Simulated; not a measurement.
# O4BrGdBi2, PBE: a self-consistent calculation at fixed positions

Program: an electronic-structure code (development build), plane waves with its own PAW datasets. The cell is strained, with displaced atoms. It was generated, and needn't be a real material.

## Input

Lengths are in Å, energies in eV and positions fractional. Keys for the starting density, mixing and convergence are left out.

```yaml
crystal:
  lattice:
    - [3.980134, 0.010948, -0.069351]
    - [0.010948, 3.866232, -0.013661]
    - [-0.163274, -0.032162, 9.267317]
  atoms:
    - { symbol: O, position: [0.53433, 0.003615, 0.860345] }
    - { symbol: O, position: [0.975616, 0.514603, 0.866287] }
    - { symbol: O, position: [0.513263, 0.984216, 0.157278] }
    - { symbol: O, position: [0.986459, 0.505307, 0.168321] }
    - { symbol: Br, position: [0.994609, 0.972333, 0.499567] }
    - { symbol: Gd, position: [0.038026, 0.99592, 0.998927] }
    - { symbol: Bi, position: [0.456412, 0.489352, 0.728145] }
    - { symbol: Bi, position: [0.503869, 0.510707, 0.278789] }
kpoints:
  mp_grid: { grid: [5, 5, 2], shift: [0.5, 0.5, 0.5] }
magnetization:
  spin_polarized: false
scf:
  occupations: { method: fermi_dirac }
  lower_state_search: "off"
hamiltonian:
  pseudopotentials: { kind: paw }
  xc: pbe
basis:
  ecutwfc: 420
```

## Result

- Free energy: -39175.6762 eV per cell, -4896.9595 eV per atom (its zero depends on the PAW datasets)
- Energy extrapolated to zero smearing: -39175.3159 eV per cell
- Valence electrons: 79
- k-points at the start of the run: 25
- Spin: not polarised

Electrons near each atom are the smooth valence density's integral over a sphere (radii in Å: O 0.95, Br 1.40, Gd 1.40, Bi 1.40). The spheres may overlap, only waves up to 11 Å⁻¹ are summed, and the values aren't ionic charges.

| Atom | Electrons |
|---|---|
| O 1 | 5.65 |
| O 2 | 5.65 |
| O 3 | 5.67 |
| O 4 | 5.65 |
| Br 5 | 6.06 |
| Gd 6 | 15.89 |
| Bi 7 | 12.60 |
| Bi 8 | 12.75 |

Long-wave Fourier components of the smooth valence density, as its integral over the cell times exp(-iG·r), in electrons:

| h k l | d, Å | Re | Im |
|---|---|---|---|
| 0 0 1 | 9.263 | 19.7 | -0.99 |
| 0 0 2 | 4.631 | -8.54 | 2.22 |
| 1 0 0 | 3.978 | -2.63 | -2.56 |
| 0 1 0 | 3.866 | -2.70 | 2.07 |
| 1 0 -1 | 3.703 | 8.83 | -1.17 |
| 1 0 1 | 3.610 | 12.8 | -0.96 |
| 0 1 -1 | 3.577 | 9.97 | -0.15 |
| 0 1 1 | 3.559 | 12.9 | 0.58 |
| 0 0 3 | 3.088 | -1.72 | 3.99 |
| 1 0 -2 | 3.071 | 29.7 | -0.91 |
| 0 1 -2 | 2.978 | 28.2 | 1.34 |
| 1 0 2 | 2.967 | 25.5 | -1.37 |
| 0 1 2 | 2.958 | 27.9 | -0.35 |
| 1 1 0 | 2.780 | 8.93 | 0.65 |

This state isn't known to be the ground state.
